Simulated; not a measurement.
# RbSbSe2, a composed functional: a self-consistent calculation at fixed positions

Program: an electronic-structure code (development build), plane waves with its own PAW datasets. The cell is a known structure type with other elements put in, at an estimated volume, with no exact symmetry. It was generated, and needn't be a real material.

## Input

Lengths are in Å, energies in eV and positions fractional. Keys for the starting density, mixing and convergence are left out.

```yaml
crystal:
  lattice:
    - [4.19902838, -0.10647703, -0.02805598]
    - [-2.19172567, 3.71120402, 0.07452637]
    - [-2.18075433, 1.39830744, 7.76743691]
  atoms:
    - { symbol: Rb, position: [0.53791, 0.50695, 0.501642] }
    - { symbol: Sb, position: [0.968518, 0.957552, 0.004109] }
    - { symbol: Se, position: [0.204898, 0.784071, 0.689642] }
    - { symbol: Se, position: [0.822147, 0.332367, 0.250672] }
kpoints:
  mp_grid: { grid: [5, 5, 3], shift: [0.0, 0.0, 0.5] }
magnetization:
  spin_polarized: false
scf:
  occupations: { method: fermi_dirac, width: 0.0723 }
  lower_state_search: "off"
hamiltonian:
  pseudopotentials: { kind: paw }
  xc: { exchange: { b88: 0.15, pbe: 0.85 }, correlation: pbe }
basis:
  ecutwfc: 420
```

## Result

- Free energy: -20698.0708 eV per cell, -5174.5177 eV per atom (its zero depends on the PAW datasets)
- Energy extrapolated to zero smearing: -20698.0703 eV per cell
- Valence electrons: 56
- k-points at the start of the run: 38
- Spin: not polarised

Electrons near each atom are the smooth valence density's integral over a sphere (radii in Å: Rb 1.40, Sb 1.40, Se 1.40). The spheres may overlap, only waves up to 11 Å⁻¹ are summed, and the values aren't ionic charges.

| Atom | Electrons |
|---|---|
| Rb 1 | 7.67 |
| Sb 2 | 12.68 |
| Se 3 | 14.95 |
| Se 4 | 14.92 |

Long-wave Fourier components of the smooth valence density, as the integral over the cell of the density times exp(-iG·r), in electrons:

| h k l | d, Å | Re | Im |
|---|---|---|---|
| 0 0 1 | 7.730 | 0.07 | -1.24 |
| 0 0 2 | 3.865 | -5.87 | -9.20 |
| 1 -1 -1 | 3.688 | 4.38 | 0.51 |
| 0 1 0 | 3.591 | 1.08 | 4.11 |
| 1 0 0 | 3.523 | 13.4 | 2.31 |
| 0 1 1 | 3.517 | -7.61 | 6.07 |
| 1 -1 0 | 3.514 | -7.72 | -8.10 |
| 1 0 -1 | 3.399 | -8.14 | 7.23 |
| 1 -1 -2 | 3.170 | 35.7 | -3.03 |
| 0 1 -1 | 3.046 | 31.4 | -9.22 |
| 1 0 1 | 3.042 | 31.3 | 2.45 |
| 0 1 2 | 2.916 | 15.3 | 2.14 |
| 1 -1 1 | 2.864 | 12.0 | 3.77 |
| 1 0 -2 | 2.817 | 4.59 | 2.76 |

This state isn't known to be the ground state.
